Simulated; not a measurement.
# Ti2O4, r2SCAN with spin-orbit coupling: a self-consistent calculation at fixed positions

Program: an electronic-structure code (development build), plane waves with its own PAW datasets. The cell is strained, with displaced atoms. It was generated, and needn't be a real material.

## Input

Lengths are in Å, energies in eV and positions fractional. Keys for the starting density, mixing and convergence are left out.

```yaml
crystal:
  lattice:
    - [-1.91426035, 1.83673541, 4.7325322]
    - [1.87322785, -1.86025586, 4.72557157]
    - [1.91810951, 1.86410502, -4.74188102]
  atoms:
    - { symbol: Ti, position: [0.99619066, 0.00681071, 0.00566091], spin: 1, spin_axis: [0.35232, 0.3424, -0.87099] }
    - { symbol: Ti, position: [0.75887504, 0.25337274, 0.51174084], spin: 1, spin_axis: [0.35232, 0.3424, -0.87099] }
    - { symbol: O, position: [0.1884075, 0.159284, 0.9988918] }
    - { symbol: O, position: [0.93094547, 0.41722407, 0.4892661] }
    - { symbol: O, position: [0.56974737, 0.07977819, 0.50353329] }
    - { symbol: O, position: [0.81648337, 0.81432161, 0.98646089] }
kpoints:
  mp_grid: { grid: [5, 5, 7], shift: [0.5, 0.0, 0.5] }
magnetization:
  noncollinear: true
  spin_orbit: true
scf:
  occupations: { method: fermi_dirac }
hamiltonian:
  pseudopotentials: { kind: paw_fr }
  xc: r2scan
basis:
  ecutwfc: 500
```

## Result

- Free energy: -7285.7996 eV per cell, -1214.2999 eV per atom (its zero depends on the PAW datasets)
- Energy extrapolated to zero smearing: -7285.7996 eV per cell
- Valence electrons: 48
- k-points at the start of the run: 175
- Spin: spinor wavefunctions, with every site's spin moment under 0.01 μB

Electrons near each atom are the smooth valence density's integral over a sphere (radii in Å: Ti 1.40, O 0.95). The spheres may overlap, only waves up to 11 Å⁻¹ are summed, and the values aren't ionic charges.

| Atom | Electrons |
|---|---|
| Ti 1 | 13.29 |
| Ti 2 | 13.08 |
| O 3 | 5.99 |
| O 4 | 5.95 |
| O 5 | 5.98 |
| O 6 | 5.96 |

Long-wave Fourier components of the smooth valence density, as its integral over the cell times exp(-iG·r), in electrons:

| h k l | d, Å | Re | Im |
|---|---|---|---|
| 1 1 -1 | 4.729 | 0.24 | -0.06 |
| 1 0 -1 | 3.530 | 12.2 | -11.5 |
| 0 1 0 | 3.509 | 12.4 | -12.8 |
| 0 1 -1 | 3.452 | 12.5 | 12.4 |
| 1 0 0 | 3.441 | 12.2 | 12.1 |
| 0 0 1 | 2.651 | 0.01 | 0.46 |
| 1 -1 0 | 2.646 | -0.05 | -0.06 |
| 2 1 -2 | 2.434 | -2.07 | -0.75 |
| 1 2 -1 | 2.414 | -1.57 | -2.66 |
| 1 2 -2 | 2.406 | -1.25 | 1.28 |
| 2 1 -1 | 2.394 | -1.80 | 1.80 |
| 2 2 -2 | 2.364 | 7.61 | 0.12 |
| 1 1 -2 | 2.322 | 2.40 | 1.00 |
| 2 0 -1 | 2.311 | 1.54 | 0.78 |

This state isn't known to be the ground state.
